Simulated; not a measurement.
# PdCrS2, PBE with spin-orbit coupling: a self-consistent calculation at fixed positions

Program: an electronic-structure code (development build), plane waves with its own PAW datasets. The cell is a known structure type with other elements put in, then strained and with its atoms displaced. It was generated, and needn't be a real material.

## Input

Lengths are in Å, energies in eV and positions fractional. Keys for the starting density, mixing and convergence are left out.

```yaml
crystal:
  lattice:
    - [1.759131, -3.030498, 0.040413]
    - [-1.615398, 0.997274, 7.03341]
    - [-1.672172, -2.980292, -0.015439]
  atoms:
    - { symbol: Pd, position: [0.660503, 0.501204, 0.167772], spin: 1, spin_axis: [-0.48931, -0.8721, -0.00452] }
    - { symbol: Cr, position: [0.673101, 0.99704, 0.656413], spin: 3, spin_axis: [-0.48931, -0.8721, -0.00452] }
    - { symbol: S, position: [0.875045, 0.820207, 0.070143] }
    - { symbol: S, position: [0.456335, 0.173653, 0.273696] }
kpoints:
  mp_grid: { grid: [6, 3, 6], shift: [0.0, 0.5, 0.0] }
magnetization:
  noncollinear: true
  spin_orbit: true
scf:
  occupations: { method: fermi_dirac, width: 0.015 }
hamiltonian:
  pseudopotentials: { kind: paw_fr }
  xc: pbe
basis:
  ecutwfc: 420
```

## Result

- Free energy: -12158.5965 eV per cell, -3039.6491 eV per atom (its zero depends on the PAW datasets)
- Energy extrapolated to zero smearing: -12158.5954 eV per cell
- Valence electrons: 44
- k-points at the start of the run: 108
- Spin: spinor wavefunctions
- Total spin moment of the cell: about (-1.2, -2.1, 0.0) μB

Electrons near each atom are the smooth valence density's integral over a sphere (radii in Å: Pd 1.40, Cr 1.40, S 1.32). The spheres may overlap, only waves up to 11 Å⁻¹ are summed, and the values aren't ionic charges. The spin moments are the program's own, under a smooth weight round each atom that overlaps its neighbours', so an atom can show some of a neighbour's spin and they needn't add up to the total.

| Atom | Electrons | Spin moment (x, y, z), μB |
|---|---|---|
| Pd 1 | 17.20 | 0.07, 0.12, 0.00 |
| Cr 2 | 13.68 | -1.16, -2.07, -0.01 |
| S 3 | 5.60 | -0.01, -0.02, 0.00 |
| S 4 | 5.55 | -0.01, -0.02, 0.00 |

Long-wave Fourier components of the smooth valence density, as its integral over the cell times exp(-iG·r), in electrons:

| h k l | d, Å | Re | Im |
|---|---|---|---|
| 0 1 0 | 7.062 | 0.88 | 0.45 |
| 0 2 0 | 3.531 | 19.3 | 0.02 |
| 1 0 1 | 2.978 | 3.09 | 5.41 |
| 1 -1 0 | 2.972 | 3.93 | -4.75 |
| 1 0 0 | 2.926 | -11.0 | 18.9 |
| 0 0 1 | 2.923 | 2.38 | -5.76 |
| 1 -1 1 | 2.885 | -10.3 | -18.7 |
| 0 1 1 | 2.817 | -10.9 | 17.7 |
| 1 1 1 | 2.622 | -7.03 | -13.4 |
| 0 1 -1 | 2.598 | -8.09 | -12.8 |
| 1 -2 0 | 2.585 | -7.48 | 12.9 |
| 1 1 0 | 2.495 | -0.57 | 1.78 |
| 1 -2 1 | 2.442 | -1.49 | -1.04 |
| 0 2 1 | 2.390 | -1.60 | 0.72 |

This state isn't known to be the ground state.
